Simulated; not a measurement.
# Ga10Mn4, PBE: a self-consistent calculation at fixed positions

Program: an electronic-structure code (development build), plane waves with its own PAW datasets. The cell is strained, with displaced atoms. It was generated, and needn't be a real material.

## Input

Lengths are in Å, energies in eV and positions fractional. Keys for the starting density, mixing and convergence are left out.

```yaml
crystal:
  lattice:
    - [8.82527, 0.031464, -0.046048]
    - [0.031464, 8.977782, 0.065607]
    - [-0.014083, 0.020065, 2.789921]
  atoms:
    - { symbol: Ga, position: [0.513519, 0.992282, 0.063826] }
    - { symbol: Ga, position: [0.994366, 0.487127, 0.042316] }
    - { symbol: Ga, position: [0.198695, 0.070251, 0.959963] }
    - { symbol: Ga, position: [0.923878, 0.209614, 0.956409] }
    - { symbol: Ga, position: [0.80899, 0.957927, 0.972529] }
    - { symbol: Ga, position: [0.048886, 0.797673, 0.054814] }
    - { symbol: Ga, position: [0.68551, 0.426878, 0.009496] }
    - { symbol: Ga, position: [0.426495, 0.314478, 0.969866] }
    - { symbol: Ga, position: [0.281516, 0.557728, 0.980363] }
    - { symbol: Ga, position: [0.579364, 0.690114, 0.965471] }
    - { symbol: Mn, position: [0.664425, 0.195352, 0.573051] }
    - { symbol: Mn, position: [0.83305, 0.679587, 0.488687] }
    - { symbol: Mn, position: [0.310921, 0.827888, 0.484638] }
    - { symbol: Mn, position: [0.206315, 0.306342, 0.406515] }
kpoints:
  mp_grid: { grid: [2, 2, 6], shift: [0.5, 0.5, 0.0] }
magnetization:
  spin_polarized: false
scf:
  occupations: { method: fermi_dirac }
  lower_state_search: "off"
hamiltonian:
  pseudopotentials: { kind: paw }
  xc: pbe
basis:
  ecutwfc: 420
```

## Result

- Free energy: -53424.0248 eV per cell, -3816.0018 eV per atom (its zero depends on the PAW datasets)
- Energy extrapolated to zero smearing: -53423.7383 eV per cell
- Valence electrons: 190
- k-points at the start of the run: 12
- Spin: not polarised

Electrons near each atom are the smooth valence density's integral over a sphere (radii in Å: Ga 1.40, Mn 1.40). The spheres may overlap, only waves up to 11 Å⁻¹ are summed, and the values aren't ionic charges.

| Atom | Electrons |
|---|---|
| Ga 1 | 12.08 |
| Ga 2 | 12.14 |
| Ga 3 | 12.09 |
| Ga 4 | 12.14 |
| Ga 5 | 12.12 |
| Ga 6 | 12.15 |
| Ga 7 | 12.24 |
| Ga 8 | 12.38 |
| Ga 9 | 12.08 |
| Ga 10 | 12.03 |
| Mn 11 | 14.65 |
| Mn 12 | 14.51 |
| Mn 13 | 14.35 |
| Mn 14 | 14.70 |

Long-wave Fourier components of the smooth valence density, as its integral over the cell times exp(-iG·r), in electrons:

| h k l | d, Å | Re | Im |
|---|---|---|---|
| 0 1 0 | 8.977 | -1.71 | -4.92 |
| 1 0 0 | 8.825 | 0.29 | 0.52 |
| 1 1 0 | 6.316 | -5.68 | 4.66 |
| 1 -1 0 | 6.271 | -3.71 | -4.76 |
| 0 2 0 | 4.489 | -15.8 | 3.50 |
| 2 0 0 | 4.412 | -17.2 | 0.20 |
| 1 2 0 | 4.012 | 14.5 | -3.71 |
| 1 -2 0 | 3.989 | -16.3 | 3.57 |
| 2 1 0 | 3.971 | -12.1 | 4.73 |
| 2 -1 0 | 3.949 | 12.1 | -4.69 |
| 2 2 0 | 3.158 | -7.55 | 2.03 |
| 2 -2 0 | 3.135 | 2.56 | -3.09 |
| 0 3 0 | 2.992 | 6.13 | 3.02 |
| 3 0 0 | 2.942 | 4.46 | 22.2 |

This state isn't known to be the ground state.
